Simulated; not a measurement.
# AgNMn3Si2CaCu2, PBE: a self-consistent calculation at fixed positions

Program: an electronic-structure code (development build), plane waves with its own PAW datasets. The cell is a stack of two films. It was generated, and needn't be a real material.

## Input

Lengths are in Å, energies in eV and positions fractional. Keys for the starting density, mixing and convergence are left out.

```yaml
crystal:
  lattice:
    - [4.004773, -0.004401, 0.001486]
    - [-0.004401, 4.012436, 0.004173]
    - [0.003676, 0.010321, 9.885038]
  atoms:
    - { symbol: Ag, position: [0.618276, 0.693489, 0.09861] }
    - { symbol: "N", position: [0.120448, 0.185736, 0.302484] }
    - { symbol: Mn, position: [0.604998, 0.165504, 0.301051] }
    - { symbol: Mn, position: [0.068397, 0.657826, 0.284061] }
    - { symbol: Mn, position: [0.104227, 0.189971, 0.099146] }
    - { symbol: Si, position: [0.962356, 0.383954, 0.89491] }
    - { symbol: Si, position: [0.958162, 0.397593, 0.662238] }
    - { symbol: Ca, position: [0.42423, 0.881814, 0.756489] }
    - { symbol: Cu, position: [0.959909, 0.936815, 0.517156] }
    - { symbol: Cu, position: [0.414544, 0.399485, 0.511168] }
kpoints:
  mp_grid: { grid: [5, 5, 2], shift: [0.5, 0.5, 0.0] }
magnetization:
  spin_polarized: false
scf:
  occupations: { method: fermi_dirac }
  lower_state_search: "off"
hamiltonian:
  pseudopotentials: { kind: paw }
  xc: pbe
basis:
  ecutwfc: 420
```

## Result

- Free energy: -36007.2212 eV per cell, -3600.7221 eV per atom (its zero depends on the PAW datasets)
- Energy extrapolated to zero smearing: -36007.0208 eV per cell
- Valence electrons: 125
- k-points at the start of the run: 26
- Spin: not polarised

Electrons near each atom are the smooth valence density's integral over a sphere (radii in Å: Ag 1.40, N 1.02, Mn 1.40, Si 1.40, Ca 1.40, Cu 1.40). The spheres may overlap, only waves up to 11 Å⁻¹ are summed, and the values aren't ionic charges.

| Atom | Electrons |
|---|---|
| Ag 1 | 18.13 |
| N 2 | 4.92 |
| Mn 3 | 14.71 |
| Mn 4 | 14.72 |
| Mn 5 | 14.61 |
| Si 6 | 3.39 |
| Si 7 | 3.58 |
| Ca 8 | 8.56 |
| Cu 9 | 18.53 |
| Cu 10 | 18.53 |

Long-wave Fourier components of the smooth valence density, as its integral over the cell times exp(-iG·r), in electrons:

| h k l | d, Å | Re | Im |
|---|---|---|---|
| 0 0 1 | 9.885 | -18.1 | -33.5 |
| 0 0 2 | 4.942 | 9.24 | -17.1 |
| 0 1 0 | 4.012 | 4.16 | -2.28 |
| 1 0 0 | 4.005 | 2.32 | -3.99 |
| 0 1 1 | 3.720 | -8.05 | 10.6 |
| 0 1 -1 | 3.715 | 1.16 | 4.22 |
| 1 0 1 | 3.713 | 0.92 | -0.19 |
| 1 0 -1 | 3.711 | -6.43 | 12.0 |
| 0 0 3 | 3.295 | -17.5 | -3.07 |
| 0 1 2 | 3.118 | 2.88 | -3.10 |
| 1 0 2 | 3.113 | 3.34 | -0.01 |
| 0 1 -2 | 3.112 | -8.41 | -5.61 |
| 1 0 -2 | 3.110 | 0.41 | 0.25 |
| 1 -1 0 | 2.838 | 25.9 | 1.70 |

This state isn't known to be the ground state.
